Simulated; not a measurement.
# Sn4Se6, PBE: a self-consistent calculation at fixed positions

Program: an electronic-structure code (development build), plane waves with its own PAW datasets. The cell is a known structure type with other elements put in, at an estimated volume. It was generated, and needn't be a real material.

## Input

Lengths are in Å, energies in eV and positions fractional. Keys for the starting density, mixing and convergence are left out.

```yaml
crystal:
  lattice:
    - [3.431459, 5.943458, 0.0]
    - [-3.431459, 5.943458, 0.0]
    - [-3.431459, 1.981149, 6.434057]
  atoms:
    - { symbol: Sn, position: [0.5, 0.0, 0.5] }
    - { symbol: Sn, position: [0.0, 0.0, 0.0] }
    - { symbol: Sn, position: [0.3333, 0.3334, 0.9999] }
    - { symbol: Sn, position: [0.6667, 0.6666, 0.0001] }
    - { symbol: Se, position: [0.5833, 0.1667, 0.75] }
    - { symbol: Se, position: [0.25, 0.8333, 0.75] }
    - { symbol: Se, position: [0.9167, 0.5, 0.75] }
    - { symbol: Se, position: [0.4167, 0.8333, 0.25] }
    - { symbol: Se, position: [0.75, 0.1667, 0.25] }
    - { symbol: Se, position: [0.0833, 0.5, 0.25] }
kpoints:
  mp_grid: { grid: [3, 4, 3], shift: [0.5, 0.5, 0.5] }
magnetization:
  spin_polarized: false
scf:
  occupations: { method: fermi_dirac }
  lower_state_search: "off"
hamiltonian:
  pseudopotentials: { kind: paw }
  xc: pbe
basis:
  ecutwfc: 420
```

## Result

- Free energy: -56914.1107 eV per cell, -5691.4111 eV per atom (its zero depends on the PAW datasets)
- Energy extrapolated to zero smearing: -56914.0394 eV per cell
- Valence electrons: 152
- k-points at the start of the run: 18
- Spin: not polarised

Electrons near each atom are the smooth valence density's integral over a sphere (radii in Å: Sn 1.40, Se 1.40). The spheres may overlap, only waves up to 11 Å⁻¹ are summed, and the values aren't ionic charges.

| Atom | Electrons |
|---|---|
| Sn 1 | 12.20 |
| Sn 2 | 12.16 |
| Sn 3 | 12.17 |
| Sn 4 | 12.17 |
| Se 5 | 14.98 |
| Se 6 | 14.98 |
| Se 7 | 14.98 |
| Se 8 | 14.98 |
| Se 9 | 14.98 |
| Se 10 | 14.98 |

Long-wave Fourier components of the smooth valence density, as its integral over the cell times exp(-iG·r), in electrons:

| h k l | d, Å | Re | Im |
|---|---|---|---|
| 0 0 1 | 6.434 | 24.1 | 0.00 |
| 1 0 0 | 5.680 | -11.6 | 0.00 |
| 0 1 1 | 5.680 | -11.6 | 0.00 |
| 1 1 0 | 5.680 | -11.6 | 0.00 |
| 0 1 0 | 5.061 | 11.1 | 0.00 |
| 1 0 -1 | 5.061 | 11.1 | 0.00 |
| 1 1 1 | 5.061 | 11.1 | 0.00 |
| 0 1 2 | 3.746 | 9.48 | 0.00 |
| 1 0 1 | 3.746 | 9.49 | 0.00 |
| 1 1 -1 | 3.746 | 9.49 | 0.00 |
| 1 -1 -1 | 3.432 | 0.62 | 0.00 |
| 1 2 1 | 3.432 | 0.63 | 0.00 |
| 2 1 0 | 3.432 | 0.62 | 0.00 |
| 0 1 -1 | 3.237 | -8.52 | 0.00 |

This state isn't known to be the ground state.
